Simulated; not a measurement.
# Be3C2, r2SCAN: a self-consistent calculation at fixed positions

Program: an electronic-structure code (development build), plane waves with its own PAW datasets. The cell is a crystal's, with a point defect. It was generated, and needn't be a real material.

## Input

Lengths are in Å, energies in eV and positions fractional. Keys for the starting density, mixing and convergence are left out.

```yaml
crystal:
  lattice:
    - [-4.151462, 2.007566, 2.119685]
    - [2.074658, 0.001954, 2.115586]
    - [2.110386, 2.11065, -0.033774]
  atoms:
    - { symbol: Be, position: [0.133234, 0.409836, 0.363972] }
    - { symbol: Be, position: [0.651192, 0.886691, 0.838831] }
    - { symbol: Be, position: [0.859398, 0.653164, 0.647992] }
    - { symbol: C, position: [0.021857, 0.996752, 0.034678] }
    - { symbol: C, position: [0.522869, 0.543192, 0.498978] }
kpoints:
  mp_grid: { grid: [4, 7, 7], shift: [0.5, 0.0, 0.0] }
magnetization:
  spin_polarized: false
scf:
  occupations: { method: fermi_dirac, width: 0.017 }
  lower_state_search: "off"
hamiltonian:
  pseudopotentials: { kind: paw }
  xc: r2scan
basis:
  ecutwfc: 500
```

## Result

- Free energy: -780.1586 eV per cell, -156.0317 eV per atom (its zero depends on the PAW datasets)
- Energy extrapolated to zero smearing: -780.1574 eV per cell
- Valence electrons: 14
- k-points at the start of the run: 98
- Spin: not polarised

Electrons near each atom are the smooth valence density's integral over a sphere (radii in Å: Be 1.31, C 1.06). The spheres may overlap, only waves up to 11 Å⁻¹ are summed, and the values aren't ionic charges.

| Atom | Electrons |
|---|---|
| Be 1 | 3.17 |
| Be 2 | 3.45 |
| Be 3 | 3.77 |
| C 4 | 4.11 |
| C 5 | 3.90 |

Long-wave Fourier components of the smooth valence density, as its integral over the cell times exp(-iG·r), in electrons:

| h k l | d, Å | Re | Im |
|---|---|---|---|
| 1 0 0 | 4.780 | 0.89 | 1.06 |
| 0 1 0 | 2.557 | -0.13 | 1.02 |
| 0 0 1 | 2.553 | -0.27 | -0.06 |
| 1 -1 -1 | 2.524 | -0.15 | -0.16 |
| 1 0 -1 | 2.468 | 4.16 | 0.17 |
| 0 1 1 | 2.417 | 3.35 | -0.58 |
| 1 -1 0 | 2.412 | 3.73 | 0.18 |
| 2 0 0 | 2.390 | 3.15 | -1.23 |
| 1 1 0 | 2.125 | 2.19 | -0.61 |
| 2 -1 -1 | 2.084 | 2.34 | -0.14 |
| 1 0 1 | 2.083 | 2.14 | -0.74 |
| 2 0 -1 | 1.952 | 0.19 | 0.38 |
| 1 1 1 | 1.914 | 0.19 | 0.08 |
| 2 -1 0 | 1.896 | -0.02 | -0.19 |

This state isn't known to be the ground state.
